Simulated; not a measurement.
# Cu2Fe2Bi4, a composed functional: a self-consistent calculation at fixed positions

Program: an electronic-structure code (development build), plane waves with its own PAW datasets. The cell is a known structure type with other elements put in, at an estimated volume. It was generated, and needn't be a real material.

## Input

Lengths are in Å, energies in eV and positions fractional. Keys for the starting density, mixing and convergence are left out.

```yaml
crystal:
  lattice:
    - [0.0, 5.76154515, 0.0]
    - [5.76154515, 0.0, 0.0]
    - [2.88077258, 2.88077258, -5.66258693]
  atoms:
    - { symbol: Cu, position: [0.0, 0.0, 0.0] }
    - { symbol: Cu, position: [0.75, 0.25, 0.5] }
    - { symbol: Fe, position: [0.5, 0.5, 0.0] }
    - { symbol: Fe, position: [0.25, 0.75, 0.5] }
    - { symbol: Bi, position: [0.375, 0.395, 0.75] }
    - { symbol: Bi, position: [0.605, 0.125, 0.25] }
    - { symbol: Bi, position: [0.875, 0.855, 0.75] }
    - { symbol: Bi, position: [0.145, 0.625, 0.25] }
kpoints:
  mp_grid: { grid: [4, 4, 3], shift: [0.0, 0.0, 0.5] }
magnetization:
  spin_polarized: false
scf:
  occupations: { method: fermi_dirac, width: 0.0987 }
  lower_state_search: "off"
hamiltonian:
  pseudopotentials: { kind: paw }
  xc: { exchange: { b88: 0.47, rpbe: 0.53 }, correlation: pbesol }
basis:
  ecutwfc: 420
```

## Result

- Free energy: -72019.7531 eV per cell, -9002.4691 eV per atom (its zero depends on the PAW datasets)
- Energy extrapolated to zero smearing: -72019.6299 eV per cell
- Valence electrons: 130
- k-points at the start of the run: 17
- Spin: not polarised

Electrons near each atom are the smooth valence density's integral over a sphere (radii in Å: Cu 1.40, Fe 1.40, Bi 1.40). The spheres may overlap, only waves up to 11 Å⁻¹ are summed, and the values aren't ionic charges.

| Atom | Electrons |
|---|---|
| Cu 1 | 18.67 |
| Cu 2 | 18.67 |
| Fe 3 | 16.10 |
| Fe 4 | 16.10 |
| Bi 5 | 13.13 |
| Bi 6 | 13.13 |
| Bi 7 | 13.13 |
| Bi 8 | 13.13 |

Long-wave Fourier components of the smooth valence density, as its integral over the cell times exp(-iG·r), in electrons:

| h k l | d, Å | Re | Im |
|---|---|---|---|
| 0 1 1 | 5.135 | 0.93 | 0.94 |
| 1 0 1 | 5.135 | 0.94 | -0.93 |
| 0 1 0 | 5.135 | 0.94 | -0.93 |
| 1 0 0 | 5.135 | 0.93 | 0.94 |
| 1 1 2 | 3.307 | 54.6 | -34.5 |
| 1 1 0 | 3.307 | 54.6 | 34.5 |
| 1 -1 1 | 3.307 | 54.6 | 34.5 |
| 1 -1 -1 | 3.307 | 54.6 | -34.5 |
| 0 1 2 | 3.158 | 4.50 | -4.51 |
| 1 0 2 | 3.158 | 4.51 | 4.50 |
| 0 1 -1 | 3.158 | 4.51 | 4.51 |
| 1 0 -1 | 3.158 | 4.51 | -4.51 |
| 0 2 1 | 2.881 | 21.3 | 0.00 |
| 2 0 1 | 2.881 | 21.3 | 0.00 |

This state isn't known to be the ground state.
